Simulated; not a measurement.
# P4Si4Ga4, a composed functional: a self-consistent calculation at fixed positions

Program: an electronic-structure code (development build), plane waves with its own PAW datasets. The cell is a known structure type with other elements put in, at an estimated volume. It was generated, and needn't be a real material.

## Input

Lengths are in Å, energies in eV and positions fractional. Keys for the starting density, mixing and convergence are left out.

```yaml
crystal:
  lattice:
    - [6.853783, 0.0, 0.0]
    - [0.0, 3.553843, 0.0]
    - [0.0, 0.0, 8.297874]
  atoms:
    - { symbol: P, position: [0.2622, 0.25, 0.6426] }
    - { symbol: P, position: [0.2378, 0.75, 0.1426] }
    - { symbol: P, position: [0.7622, 0.25, 0.8574] }
    - { symbol: P, position: [0.7378, 0.75, 0.3574] }
    - { symbol: Si, position: [0.13994, 0.25, 0.93965] }
    - { symbol: Si, position: [0.36006, 0.75, 0.43965] }
    - { symbol: Si, position: [0.63994, 0.25, 0.56035] }
    - { symbol: Si, position: [0.86006, 0.75, 0.06035] }
    - { symbol: Ga, position: [0.0332, 0.25, 0.33141] }
    - { symbol: Ga, position: [0.4668, 0.75, 0.83141] }
    - { symbol: Ga, position: [0.5332, 0.25, 0.16859] }
    - { symbol: Ga, position: [0.9668, 0.75, 0.66859] }
kpoints:
  mp_grid: { grid: [3, 5, 2], shift: [0.5, 0.0, 0.5] }
magnetization:
  spin_polarized: false
scf:
  occupations: { method: fermi_dirac, width: 0.1118 }
  lower_state_search: "off"
hamiltonian:
  pseudopotentials: { kind: paw }
  xc: { exchange: { slater: 0.1, rpw86: 0.9 }, correlation: pbe }
basis:
  ecutwfc: 420
```

## Result

- Free energy: -20813.3810 eV per cell, -1734.4484 eV per atom (its zero depends on the PAW datasets)
- Energy extrapolated to zero smearing: -20813.2707 eV per cell
- Valence electrons: 88
- k-points at the start of the run: 6
- Spin: not polarised

Electrons near each atom are the smooth valence density's integral over a sphere (radii in Å: P 1.39, Si 1.40, Ga 1.40). The spheres may overlap, only waves up to 11 Å⁻¹ are summed, and the values aren't ionic charges.

| Atom | Electrons |
|---|---|
| P 1 | 4.51 |
| P 2 | 4.51 |
| P 3 | 4.51 |
| P 4 | 4.51 |
| Si 5 | 3.21 |
| Si 6 | 3.21 |
| Si 7 | 3.21 |
| Si 8 | 3.21 |
| Ga 9 | 11.90 |
| Ga 10 | 11.90 |
| Ga 11 | 11.90 |
| Ga 12 | 11.90 |

Long-wave Fourier components of the smooth valence density, as its integral over the cell times exp(-iG·r), in electrons:

| h k l | d, Å | Re | Im |
|---|---|---|---|
| 1 0 1 | 5.284 | -14.7 | 0.00 |
| 1 0 -1 | 5.284 | -14.7 | 0.00 |
| 0 0 2 | 4.149 | -18.6 | 0.00 |
| 1 0 2 | 3.549 | 0.94 | 0.00 |
| 1 0 -2 | 3.549 | -0.94 | 0.00 |
| 2 0 0 | 3.427 | 25.4 | 0.00 |
| 0 1 1 | 3.267 | -24.6 | 0.00 |
| 0 1 -1 | 3.267 | 24.6 | 0.00 |
| 2 0 1 | 3.167 | -12.4 | 0.00 |
| 2 0 -1 | 3.167 | 12.4 | 0.00 |
| 1 1 1 | 2.949 | 5.06 | 0.00 |
| 1 1 -1 | 2.949 | 5.06 | 0.00 |
| 1 -1 1 | 2.949 | -5.06 | 0.00 |
| 1 -1 -1 | 2.949 | -5.06 | 0.00 |

This state isn't known to be the ground state.
